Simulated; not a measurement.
# SbCr3O, r2SCAN +U: a self-consistent calculation at fixed positions

Program: an electronic-structure code (development build), plane waves with its own PAW datasets. The cell is a known structure type with other elements put in, then strained and with its atoms displaced. It was generated, and needn't be a real material.

## Input

Lengths are in Å, energies in eV and positions fractional. Keys for the starting density, mixing and convergence are left out.

```yaml
crystal:
  lattice:
    - [4.426038, -0.008517, 0.016784]
    - [-0.008517, 4.419665, 0.035356]
    - [0.016784, 0.035356, 4.346342]
  atoms:
    - { symbol: Sb, position: [0.502022, 0.503106, 0.491457] }
    - { symbol: Cr, position: [0.508421, 0.018225, 0.966131] }
    - { symbol: Cr, position: [0.0141, 0.506401, 0.039048] }
    - { symbol: Cr, position: [0.003499, 0.97776, 0.467675] }
    - { symbol: O, position: [0.981431, 0.96603, 0.028893] }
kpoints:
  mp_grid: { grid: [4, 4, 4], shift: [0.0, 0.0, 0.0] }
magnetization:
  spin_polarized: true
scf:
  occupations: { method: fermi_dirac, width: 0.0471 }
hamiltonian:
  pseudopotentials: { kind: paw }
  xc: r2scan
  hubbard:
    projectors: all-electron-ortho-atomic
    sites: [{ species: Cr, l: d, u_eff: 6.7 }]
basis:
  ecutwfc: 500
```

## Result

- Free energy: -17209.8926 eV per cell, -3441.9785 eV per atom (its zero depends on the PAW datasets)
- Energy extrapolated to zero smearing: -17209.8857 eV per cell
- Valence electrons: 63
- k-points at the start of the run: 36
- Spin: collinear
- Total spin moment of the cell: about 13.0 μB

Electrons near each atom are the smooth valence density's integral over a sphere (radii in Å: Sb 1.40, Cr 1.40, O 0.95). The spheres may overlap, only waves up to 11 Å⁻¹ are summed, and the values aren't ionic charges. The spin moments are the program's own, from other spheres that don't overlap.

| Atom | Electrons | Spin moment, μB |
|---|---|---|
| Sb 1 | 13.20 | -0.41 |
| Cr 2 | 13.10 | 3.62 |
| Cr 3 | 13.16 | 3.47 |
| Cr 4 | 13.25 | 3.23 |
| O 5 | 5.76 | -0.23 |

Long-wave Fourier components of the smooth valence density, as its integral over the cell times exp(-iG·r), in electrons:

| h k l | d, Å | Re | Im |
|---|---|---|---|
| 1 0 0 | 4.426 | 5.05 | 0.10 |
| 0 1 0 | 4.419 | 4.86 | 2.08 |
| 0 0 1 | 4.346 | 4.80 | -4.21 |
| 1 -1 0 | 3.133 | 3.90 | -2.08 |
| 0 1 1 | 3.124 | 5.05 | 0.90 |
| 1 1 0 | 3.121 | 3.90 | 5.23 |
| 1 0 1 | 3.113 | 3.80 | -6.42 |
| 1 0 -1 | 3.089 | 4.28 | 6.97 |
| 0 1 -1 | 3.074 | 3.38 | -3.37 |
| 1 1 1 | 2.555 | -28.1 | 0.48 |
| 1 -1 -1 | 2.549 | -28.2 | 3.34 |
| 1 -1 1 | 2.534 | -28.3 | -1.76 |
| 1 1 -1 | 2.515 | -28.5 | 5.47 |
| 2 0 0 | 2.213 | 32.3 | -1.82 |

This state isn't known to be the ground state.
